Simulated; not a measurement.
# O5Li5Bi, r2SCAN with spin-orbit coupling: a self-consistent calculation at fixed positions

Program: an electronic-structure code (development build), plane waves with its own PAW datasets. The cell is strained, with displaced atoms. It was generated, and needn't be a real material.

## Input

Lengths are in Å, energies in eV and positions fractional. Keys for the starting density, mixing and convergence are left out.

```yaml
crystal:
  lattice:
    - [-0.002583, 4.198965, 0.043358]
    - [5.008873, -2.102584, 0.040938]
    - [1.921927, -0.059774, -5.682506]
  atoms:
    - { symbol: O, position: [0.516562, 0.004725, 0.919623] }
    - { symbol: O, position: [0.838647, 0.668302, 0.318753] }
    - { symbol: Li, position: [0.26625, 0.566046, 0.341965] }
    - { symbol: Bi, position: [0.000624, 0.999867, 0.001456] }
    - { symbol: Li, position: [0.726391, 0.414742, 0.659333] }
    - { symbol: O, position: [0.133692, 0.32199, 0.662932] }
    - { symbol: Li, position: [0.003734, 0.997853, 0.455282] }
    - { symbol: Li, position: [0.674663, 0.33716, 0.150218] }
    - { symbol: O, position: [0.849793, 0.701977, 0.81764] }
    - { symbol: O, position: [0.135809, 0.277927, 0.164681] }
    - { symbol: Li, position: [0.290263, 0.586081, 0.882615] }
kpoints:
  mp_grid: { grid: [5, 4, 3], shift: [0.0, 0.0, 0.5] }
magnetization:
  noncollinear: true
  spin_orbit: true
scf:
  occupations: { method: cold, width: 0.266 }
hamiltonian:
  pseudopotentials: { kind: paw_fr }
  xc: r2scan
basis:
  ecutwfc: 500
```

## Result

- Free energy: -16250.5992 eV per cell, -1477.3272 eV per atom (its zero depends on the PAW datasets)
- Energy extrapolated to zero smearing: -16250.5992 eV per cell
- Valence electrons: 60
- k-points at the start of the run: 31
- Spin: spinor wavefunctions, with every site's spin moment under 0.01 μB

Electrons near each atom are the smooth valence density's integral over a sphere (radii in Å: O 0.95, Li 1.40, Bi 1.40). The spheres may overlap, only waves up to 11 Å⁻¹ are summed, and the values aren't ionic charges.

| Atom | Electrons |
|---|---|
| O 1 | 5.70 |
| O 2 | 5.68 |
| Li 3 | 3.25 |
| Bi 4 | 13.28 |
| Li 5 | 3.44 |
| O 6 | 5.67 |
| Li 7 | 3.28 |
| Li 8 | 2.98 |
| O 9 | 5.67 |
| O 10 | 5.82 |
| Li 11 | 3.40 |

Long-wave Fourier components of the smooth valence density, as the integral over the cell of the density times exp(-iG·r), in electrons:

| h k l | d, Å | Re | Im |
|---|---|---|---|
| 0 0 1 | 5.705 | 15.1 | 1.85 |
| 0 1 0 | 4.764 | 3.62 | -1.41 |
| 0 1 1 | 4.382 | 13.1 | 1.09 |
| 1 0 0 | 3.849 | 17.4 | 1.11 |
| 1 -1 0 | 3.834 | 14.4 | 0.68 |
| 1 -1 -1 | 3.417 | 3.70 | 3.72 |
| 1 0 1 | 3.360 | 1.11 | -2.42 |
| 0 1 -1 | 3.203 | 12.9 | -1.48 |
| 1 0 -1 | 3.045 | 2.12 | 2.32 |
| 1 -1 1 | 2.991 | 1.79 | -2.62 |
| 0 1 2 | 2.868 | -1.09 | 2.73 |
| 0 0 2 | 2.853 | -0.61 | 3.39 |
| 1 -2 -1 | 2.568 | 0.35 | 3.06 |
| 1 1 1 | 2.553 | 1.83 | -1.86 |

This state isn't known to be the ground state.
